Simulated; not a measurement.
# Ni4CeI, RPBE: a self-consistent calculation at fixed positions

Program: an electronic-structure code (development build), plane waves with its own PAW datasets. The cell is a known structure type with other elements put in, at an estimated volume. It was generated, and needn't be a real material.

## Input

Lengths are in Å, energies in eV and positions fractional. Keys for the starting density, mixing and convergence are left out.

```yaml
crystal:
  lattice:
    - [0.0, 3.810537, 3.810537]
    - [3.810537, 0.0, 3.810537]
    - [3.810537, 3.810537, 0.0]
  atoms:
    - { symbol: Ni, position: [0.62567, 0.62567, 0.62567] }
    - { symbol: Ni, position: [0.12299, 0.62567, 0.62567] }
    - { symbol: Ni, position: [0.62567, 0.62567, 0.12299] }
    - { symbol: Ni, position: [0.62567, 0.12299, 0.62567] }
    - { symbol: Ce, position: [0.25, 0.25, 0.25] }
    - { symbol: I, position: [0.0, 0.0, 0.0] }
kpoints:
  mp_grid: { grid: [4, 4, 4], shift: [0.0, 0.0, 0.0] }
magnetization:
  spin_polarized: false
scf:
  occupations: { method: fermi_dirac }
  lower_state_search: "off"
hamiltonian:
  pseudopotentials: { kind: paw }
  xc: rpbe
basis:
  ecutwfc: 420
```

## Result

- Free energy: -37486.4939 eV per cell, -6247.7490 eV per atom (its zero depends on the PAW datasets)
- Energy extrapolated to zero smearing: -37486.3568 eV per cell
- Valence electrons: 101
- k-points at the start of the run: 8
- Spin: not polarised

Electrons near each atom are the smooth valence density's integral over a sphere (radii in Å: Ni 1.38, Ce 1.40, I 1.40). The spheres may overlap, only waves up to 11 Å⁻¹ are summed, and the values aren't ionic charges.

| Atom | Electrons |
|---|---|
| Ni 1 | 17.39 |
| Ni 2 | 17.39 |
| Ni 3 | 17.39 |
| Ni 4 | 17.39 |
| Ce 5 | 9.39 |
| I 6 | 15.14 |

Long-wave Fourier components of the smooth valence density, as its integral over the cell times exp(-iG·r), in electrons:

| h k l | d, Å | Re | Im |
|---|---|---|---|
| 0 1 0 | 4.400 | -8.93 | 15.0 |
| 1 0 0 | 4.400 | -8.93 | 15.0 |
| 0 0 1 | 4.400 | -8.93 | 15.0 |
| 1 1 1 | 4.400 | -8.93 | -15.0 |
| 1 1 0 | 3.811 | 5.12 | 0.00 |
| 0 1 1 | 3.811 | 5.12 | 0.00 |
| 1 0 1 | 3.811 | 5.12 | 0.00 |
| 1 -1 0 | 2.695 | 12.8 | 0.00 |
| 0 1 -1 | 2.695 | 12.8 | 0.00 |
| 1 0 -1 | 2.695 | 12.8 | 0.00 |
| 1 2 1 | 2.695 | 12.8 | 0.00 |
| 2 1 1 | 2.695 | 12.8 | 0.00 |
| 1 1 2 | 2.695 | 12.8 | 0.00 |
| 0 2 1 | 2.298 | 24.2 | 18.8 |

This state isn't known to be the ground state.
